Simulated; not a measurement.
# InO4H8, a composed functional: a self-consistent calculation at fixed positions

Program: an electronic-structure code (development build), plane waves with its own PAW datasets. The system is an isolated atom, molecule or cluster in a periodic box.

## Input

Lengths are in Å, energies in eV and positions fractional. Keys for the starting density, mixing and convergence are left out.

```yaml
crystal:
  lattice:
    - [13.50425, 0.0, 0.0]
    - [0.0, 13.141151, 0.0]
    - [0.0, 0.0, 13.416245]
  atoms:
    - { symbol: In, position: [0.474544116, 0.477634837, 0.489313385] }
    - { symbol: O, position: [0.393832346, 0.393217824, 0.397285916] }
    - { symbol: H, position: [0.334622224, 0.362060535, 0.411739405] }
    - { symbol: H, position: [0.416577978, 0.367172158, 0.335731058] }
    - { symbol: O, position: [0.499471011, 0.609484093, 0.427900908] }
    - { symbol: H, position: [0.455130073, 0.657240809, 0.404998346] }
    - { symbol: H, position: [0.56396897, 0.635104945, 0.413803339] }
    - { symbol: O, position: [0.593773067, 0.406461627, 0.521295468] }
    - { symbol: H, position: [0.608116375, 0.342759191, 0.555385639] }
    - { symbol: H, position: [0.666456845, 0.436137374, 0.508413364] }
    - { symbol: O, position: [0.399912228, 0.505419465, 0.60992019] }
    - { symbol: H, position: [0.333543155, 0.475618744, 0.626040481] }
    - { symbol: H, position: [0.417335086, 0.541754285, 0.664268942] }
kpoints:
  mp_grid: { grid: [1, 1, 1], shift: [0.0, 0.0, 0.0] }
magnetization:
  spin_polarized: true
scf:
  occupations: { method: fermi_dirac }
hamiltonian:
  pseudopotentials: { kind: paw }
  xc: { exchange: r2scan, correlation: pbe }
basis:
  ecutwfc: 500
```

## Result

- Free energy: -8005.7392 eV per cell, -615.8261 eV per atom (its zero depends on the PAW datasets)
- Energy extrapolated to zero smearing: -8005.7293 eV per cell
- Valence electrons: 45
- k-points at the start of the run: 1
- Spin: collinear
- Total spin moment of the cell: about 1.0 μB

Electrons near each atom are the smooth valence density's integral over a sphere (radii in Å: In 1.40, O 0.95, H 0.66). The spheres may overlap, only waves up to 11 Å⁻¹ are summed, and the values aren't ionic charges. The spin moments are the program's own, from other spheres that don't overlap.

| Atom | Electrons | Spin moment, μB |
|---|---|---|
| In 1 | 12.26 | -0.01 |
| O 2 | 6.16 | 0.00 |
| H 3 | 1.17 | 0.00 |
| H 4 | 1.10 | 0.00 |
| O 5 | 6.17 | 0.00 |
| H 6 | 1.17 | 0.00 |
| H 7 | 1.07 | 0.00 |
| O 8 | 6.04 | 0.02 |
| H 9 | 1.03 | 0.00 |
| H 10 | 0.81 | 0.01 |
| O 11 | 6.15 | 0.01 |
| H 12 | 0.95 | 0.01 |
| H 13 | 1.23 | 0.00 |

Long-wave Fourier components of the smooth valence density, as its integral over the cell times exp(-iG·r), in electrons:

| h k l | d, Å | Re | Im |
|---|---|---|---|
| 1 0 0 | 13.504 | -38.0 | -6.85 |
| 0 0 1 | 13.416 | -39.0 | -2.81 |
| 0 1 0 | 13.141 | -38.2 | -5.80 |
| 1 0 1 | 9.518 | 32.8 | 7.50 |
| 1 0 -1 | 9.518 | 33.7 | 1.51 |
| 1 1 0 | 9.418 | 31.5 | 9.87 |
| 1 -1 0 | 9.418 | 33.3 | 2.68 |
| 0 1 1 | 9.388 | 32.9 | 6.12 |
| 0 1 -1 | 9.388 | 33.5 | 4.13 |
| 1 1 1 | 7.708 | -28.7 | -6.60 |
| 1 1 -1 | 7.708 | -27.7 | -8.38 |
| 1 -1 1 | 7.708 | -28.9 | -4.73 |
| 1 -1 -1 | 7.708 | -28.6 | 2.71 |
| 2 0 0 | 6.752 | 22.4 | 10.3 |

This state isn't known to be the ground state.
